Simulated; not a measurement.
# Ag2Cd2, PBE: a self-consistent calculation at fixed positions

Program: an electronic-structure code (development build), plane waves with its own PAW datasets. The cell is strained, with displaced atoms. It was generated, and needn't be a real material.

## Input

Lengths are in Å, energies in eV and positions fractional. Keys for the starting density, mixing and convergence are left out.

```yaml
crystal:
  lattice:
    - [6.411048, -0.132414, -0.019086]
    - [-0.066207, 3.328593, -0.028521]
    - [-0.009543, -0.028521, 3.294972]
  atoms:
    - { symbol: Ag, position: [0.972902, 0.931126, 0.977044] }
    - { symbol: Ag, position: [0.487617, 0.974683, 0.966456] }
    - { symbol: Cd, position: [0.249364, 0.532876, 0.493362] }
    - { symbol: Cd, position: [0.774805, 0.523249, 0.454261] }
kpoints:
  mp_grid: { grid: [3, 5, 6], shift: [0.5, 0.5, 0.0] }
magnetization:
  spin_polarized: false
scf:
  occupations: { method: cold, width: 0.0829 }
  lower_state_search: "off"
hamiltonian:
  pseudopotentials: { kind: paw }
  xc: pbe
basis:
  ecutwfc: 420
```

## Result

- Free energy: -31689.1278 eV per cell, -7922.2820 eV per atom (its zero depends on the PAW datasets)
- Energy extrapolated to zero smearing: -31689.1271 eV per cell
- Valence electrons: 78
- k-points at the start of the run: 46
- Spin: not polarised

Electrons near each atom are the smooth valence density's integral over a sphere (radii in Å: Ag 1.40, Cd 1.40). The spheres may overlap, only waves up to 11 Å⁻¹ are summed, and the values aren't ionic charges.

| Atom | Electrons |
|---|---|
| Ag 1 | 18.33 |
| Ag 2 | 18.15 |
| Cd 3 | 18.89 |
| Cd 4 | 19.02 |

Long-wave Fourier components of the smooth valence density, as its integral over the cell times exp(-iG·r), in electrons:

| h k l | d, Å | Re | Im |
|---|---|---|---|
| 1 0 0 | 6.407 | 2.68 | 1.36 |
| 0 1 0 | 3.326 | -2.60 | 12.9 |
| 0 0 1 | 3.295 | -1.48 | 0.11 |
| 2 0 0 | 3.204 | -1.88 | 10.7 |
| 1 -1 0 | 3.002 | -3.34 | -2.56 |
| 1 0 -1 | 2.938 | -5.10 | 3.26 |
| 1 0 1 | 2.922 | 1.03 | 0.40 |
| 1 1 0 | 2.904 | -3.11 | 4.44 |
| 0 1 -1 | 2.361 | 40.7 | -4.98 |
| 2 -1 0 | 2.356 | 41.9 | -0.44 |
| 0 1 1 | 2.321 | 39.2 | 8.82 |
| 2 0 -1 | 2.304 | 39.3 | -5.05 |
| 2 0 1 | 2.289 | 39.3 | 8.39 |
| 2 1 0 | 2.262 | 36.0 | 3.03 |

This state isn't known to be the ground state.
